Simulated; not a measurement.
# I6Y2, a composed functional: a self-consistent calculation at fixed positions

Program: an electronic-structure code (development build), plane waves with its own PAW datasets. The cell is a known structure type with other elements put in, then strained and with its atoms displaced. It was generated, and needn't be a real material.

## Input

Lengths are in Å, energies in eV and positions fractional. Keys for the starting density, mixing and convergence are left out.

```yaml
crystal:
  lattice:
    - [4.030685, 6.360641, -0.00658]
    - [4.23595, -6.493731, 0.052312]
    - [-0.031404, 0.026221, -5.732984]
  atoms:
    - { symbol: I, position: [0.828403, 0.166302, 0.73949] }
    - { symbol: I, position: [0.196645, 0.835663, 0.263964] }
    - { symbol: "Y", position: [0.351083, 0.650024, 0.744208] }
    - { symbol: "Y", position: [0.610842, 0.368753, 0.226352] }
    - { symbol: I, position: [0.331996, 0.140651, 0.733958] }
    - { symbol: I, position: [0.704093, 0.898882, 0.261242] }
    - { symbol: I, position: [0.12684, 0.306481, 0.263639] }
    - { symbol: I, position: [0.915446, 0.691213, 0.756111] }
kpoints:
  mp_grid: { grid: [2, 2, 2], shift: [0, 0, 0] }
magnetization:
  spin_polarized: false
scf:
  occupations: { method: fermi_dirac }
hamiltonian:
  pseudopotentials: { kind: paw }
  xc: { preset: r2scan0, exx: 0.098 }
basis:
  ecutwfc: 500
```

## Result

The hybrid ran on the mesh above. Its free energy and density were then corrected to a 3×3×3 mesh, by adding the change that an r2SCAN run showed between the two meshes.

- Free energy: -52891.9711 eV per cell, -6611.4964 eV per atom (its zero depends on the PAW datasets)
- Valence electrons: 124
- k-points at the start of the run: 8
- Spin: not polarised

Electrons near each atom are the smooth valence density's integral over a sphere (radii in Å: I 1.40, Y 1.40). The spheres may overlap, only waves up to 11 Å⁻¹ are summed, and the values aren't ionic charges.

| Atom | Electrons |
|---|---|
| I 1 | 15.10 |
| I 2 | 15.10 |
| Y 3 | 8.40 |
| Y 4 | 8.40 |
| I 5 | 15.07 |
| I 6 | 15.06 |
| I 7 | 15.06 |
| I 8 | 15.07 |

Long-wave Fourier components of the smooth valence density, as the integral over the cell of the density times exp(-iG·r), in electrons:

| h k l | d, Å | Re | Im |
|---|---|---|---|
| 0 1 0 | 7.053 | 15.4 | -2.24 |
| 1 0 0 | 6.851 | 12.1 | -4.25 |
| 1 -1 0 | 6.425 | -0.44 | -0.23 |
| 0 0 1 | 5.733 | -4.44 | 0.14 |
| 0 1 -1 | 4.480 | -8.36 | 2.73 |
| 0 1 1 | 4.418 | 2.46 | -1.23 |
| 1 0 -1 | 4.406 | 5.24 | -0.11 |
| 1 0 1 | 4.387 | -6.96 | 5.19 |
| 1 -1 1 | 4.296 | 14.5 | -6.50 |
| 1 -1 -1 | 4.259 | -14.1 | 1.93 |
| 1 1 0 | 4.131 | -5.76 | 7.04 |
| 1 -2 0 | 3.853 | -15.9 | 10.8 |
| 2 -1 0 | 3.754 | -18.2 | 3.68 |
| 0 2 0 | 3.527 | -29.7 | -0.07 |

This state isn't known to be the ground state.
